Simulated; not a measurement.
# Li2SiZn, RPBE: a self-consistent calculation at fixed positions

Program: an electronic-structure code (development build), plane waves with its own PAW datasets. The cell is a known structure type with other elements put in, then strained and with its atoms displaced. It was generated, and needn't be a real material.

## Input

Lengths are in Å, energies in eV and positions fractional. Keys for the starting density, mixing and convergence are left out.

```yaml
crystal:
  lattice:
    - [-0.004921, 3.147727, 3.129237]
    - [3.141347, -0.004327, 3.128642]
    - [3.146659, 3.152445, -0.009639]
  atoms:
    - { symbol: Li, position: [0.226395, 0.24112, 0.265989] }
    - { symbol: Li, position: [0.753789, 0.716283, 0.774499] }
    - { symbol: Si, position: [0.009521, 0.994834, 0.996412] }
    - { symbol: Zn, position: [0.48803, 0.507201, 0.510118] }
kpoints:
  mp_grid: { grid: [5, 5, 5], shift: [0.5, 0.5, 0.5] }
magnetization:
  spin_polarized: false
scf:
  occupations: { method: fermi_dirac }
  lower_state_search: "off"
hamiltonian:
  pseudopotentials: { kind: paw }
  xc: rpbe
basis:
  ecutwfc: 420
```

## Result

- Free energy: -4374.6059 eV per cell, -1093.6515 eV per atom (its zero depends on the PAW datasets)
- Energy extrapolated to zero smearing: -4374.5823 eV per cell
- Valence electrons: 22
- k-points at the start of the run: 63
- Spin: not polarised

Electrons near each atom are the smooth valence density's integral over a sphere (radii in Å: Li 1.40, Si 1.40, Zn 1.40). The spheres may overlap, only waves up to 11 Å⁻¹ are summed, and the values aren't ionic charges.

| Atom | Electrons |
|---|---|
| Li 1 | 2.88 |
| Li 2 | 2.89 |
| Si 3 | 3.09 |
| Zn 4 | 11.04 |

Long-wave Fourier components of the smooth valence density, as its integral over the cell times exp(-iG·r), in electrons:

| h k l | d, Å | Re | Im |
|---|---|---|---|
| 0 0 1 | 3.638 | -7.42 | 0.61 |
| 1 0 0 | 3.631 | -7.16 | -0.78 |
| 0 1 0 | 3.630 | -7.87 | 0.43 |
| 1 1 1 | 3.623 | -7.71 | 0.29 |
| 1 0 1 | 3.152 | 6.02 | 0.31 |
| 0 1 1 | 3.147 | 5.93 | -0.90 |
| 1 1 0 | 3.134 | 6.03 | -0.54 |
| 1 1 2 | 2.227 | 10.2 | -0.85 |
| 1 -1 0 | 2.227 | 10.1 | 0.60 |
| 0 1 -1 | 2.226 | 10.1 | 0.93 |
| 1 0 -1 | 2.224 | 10.1 | 1.53 |
| 2 1 1 | 2.219 | 10.1 | 0.68 |
| 1 2 1 | 2.217 | 10.1 | 0.08 |
| 1 0 2 | 1.902 | -6.60 | 0.40 |

This state isn't known to be the ground state.
